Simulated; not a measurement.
# Mg3NF3, PBE: a self-consistent calculation at fixed positions

Program: an electronic-structure code (development build), plane waves with its own PAW datasets. The cell matches entry 1528307 of the Crystallography Open Database, at 1.012 times its volume per atom.

## Input

Lengths are in Å, energies in eV and positions fractional. Keys for the starting density, mixing and convergence are left out.

```yaml
crystal:
  lattice:
    - [4.233329, 0.0, 0.0]
    - [0.0, 4.233329, 0.0]
    - [0.0, 0.0, 4.233329]
  atoms:
    - { symbol: Mg, position: [0.0, 0.5, 0.5] }
    - { symbol: Mg, position: [0.5, 0.0, 0.5] }
    - { symbol: Mg, position: [0.5, 0.5, 0.0] }
    - { symbol: "N", position: [0.5, 0.5, 0.5] }
    - { symbol: F, position: [0.5, 0.0, 0.0] }
    - { symbol: F, position: [0.0, 0.5, 0.0] }
    - { symbol: F, position: [0.0, 0.0, 0.5] }
kpoints:
  mp_grid: { grid: [4, 4, 4], shift: [0.5, 0.5, 0.5] }
magnetization:
  spin_polarized: false
scf:
  occupations: { method: fermi_dirac }
  lower_state_search: "off"
hamiltonian:
  pseudopotentials: { kind: paw }
  xc: pbe
basis:
  ecutwfc: 420
```

## Result

- Free energy: -8589.9274 eV per cell, -1227.1325 eV per atom (its zero depends on the PAW datasets)
- Energy extrapolated to zero smearing: -8589.9274 eV per cell
- Valence electrons: 56
- k-points at the start of the run: 4
- Spin: not polarised

Electrons near each atom are the smooth valence density's integral over a sphere (radii in Å: Mg 1.40, N 1.02, F 0.96). The spheres may overlap, only waves up to 11 Å⁻¹ are summed, and the values aren't ionic charges.

| Atom | Electrons |
|---|---|
| Mg 1 | 9.54 |
| Mg 2 | 9.54 |
| Mg 3 | 9.54 |
| N 4 | 4.99 |
| F 5 | 6.76 |
| F 6 | 6.76 |
| F 7 | 6.76 |

Long-wave Fourier components of the smooth valence density, as its integral over the cell times exp(-iG·r), in electrons:

| h k l | d, Å | Re | Im |
|---|---|---|---|
| 0 0 1 | 4.233 | -6.29 | 0.00 |
| 0 1 0 | 4.233 | -6.29 | 0.00 |
| 1 0 0 | 4.233 | -6.29 | 0.00 |
| 0 1 1 | 2.993 | -8.88 | 0.00 |
| 0 1 -1 | 2.993 | -8.88 | 0.00 |
| 1 0 1 | 2.993 | -8.88 | 0.00 |
| 1 0 -1 | 2.993 | -8.88 | 0.00 |
| 1 1 0 | 2.993 | -8.88 | 0.00 |
| 1 -1 0 | 2.993 | -8.88 | 0.00 |
| 1 1 1 | 2.444 | 2.03 | 0.00 |
| 1 1 -1 | 2.444 | 2.03 | 0.00 |
| 1 -1 1 | 2.444 | 2.03 | 0.00 |
| 1 -1 -1 | 2.444 | 2.03 | 0.00 |
| 0 0 2 | 2.117 | 33.0 | 0.00 |

This state isn't known to be the ground state.
